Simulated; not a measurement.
# Sb2Zr2Gd, a composed functional: a self-consistent calculation at fixed positions

Program: an electronic-structure code (development build), plane waves with its own PAW datasets. The cell is a known structure type with other elements put in, at an estimated volume. It was generated, and needn't be a real material.

## Input

Lengths are in Å, energies in eV and positions fractional. Keys for the starting density, mixing and convergence are left out.

```yaml
crystal:
  lattice:
    - [0.0, 4.474193, 0.0]
    - [4.474193, 0.0, 0.0]
    - [2.237097, 2.237097, -5.149365]
  atoms:
    - { symbol: Sb, position: [0.375, 0.375, 0.25] }
    - { symbol: Sb, position: [0.625, 0.625, 0.75] }
    - { symbol: Zr, position: [0.75, 0.25, 0.5] }
    - { symbol: Zr, position: [0.25, 0.75, 0.5] }
    - { symbol: Gd, position: [0.0, 0.0, 0.0] }
kpoints:
  mp_grid: { grid: [5, 5, 4], shift: [0.0, 0.0, 0.5] }
magnetization:
  spin_polarized: false
scf:
  occupations: { method: fermi_dirac, width: 0.0653 }
  lower_state_search: "off"
hamiltonian:
  pseudopotentials: { kind: paw }
  xc: { exchange: { slater: 0.16, pbe: 0.84 }, correlation: pbe }
basis:
  ecutwfc: 420
```

## Result

- Free energy: -30501.4769 eV per cell, -6100.2954 eV per atom (its zero depends on the PAW datasets)
- Energy extrapolated to zero smearing: -30501.2591 eV per cell
- Valence electrons: 72
- k-points at the start of the run: 30
- Spin: not polarised

Electrons near each atom are the smooth valence density's integral over a sphere (radii in Å: Sb 1.40, Zr 1.40, Gd 1.40). The spheres may overlap, only waves up to 11 Å⁻¹ are summed, and the values aren't ionic charges.

| Atom | Electrons |
|---|---|
| Sb 1 | 13.82 |
| Sb 2 | 13.82 |
| Zr 3 | 10.66 |
| Zr 4 | 10.66 |
| Gd 5 | 15.89 |

Long-wave Fourier components of the smooth valence density, as its integral over the cell times exp(-iG·r), in electrons:

| h k l | d, Å | Re | Im |
|---|---|---|---|
| 0 0 1 | 5.149 | -4.06 | 0.00 |
| 0 1 0 | 4.104 | -2.50 | 0.00 |
| 0 1 1 | 4.104 | -2.50 | 0.00 |
| 1 0 0 | 4.104 | -2.50 | 0.00 |
| 1 0 1 | 4.104 | -2.50 | 0.00 |
| 1 -1 0 | 3.164 | 16.9 | 0.00 |
| 1 1 1 | 3.164 | 16.9 | 0.00 |
| 0 1 2 | 2.724 | 21.2 | 0.00 |
| 0 1 -1 | 2.724 | 21.2 | 0.00 |
| 1 0 2 | 2.724 | 21.2 | 0.00 |
| 1 0 -1 | 2.724 | 21.2 | 0.00 |
| 1 1 2 | 2.696 | 19.9 | 0.00 |
| 1 -1 1 | 2.696 | 19.9 | 0.00 |
| 1 -1 -1 | 2.696 | 19.9 | 0.00 |

This state isn't known to be the ground state.
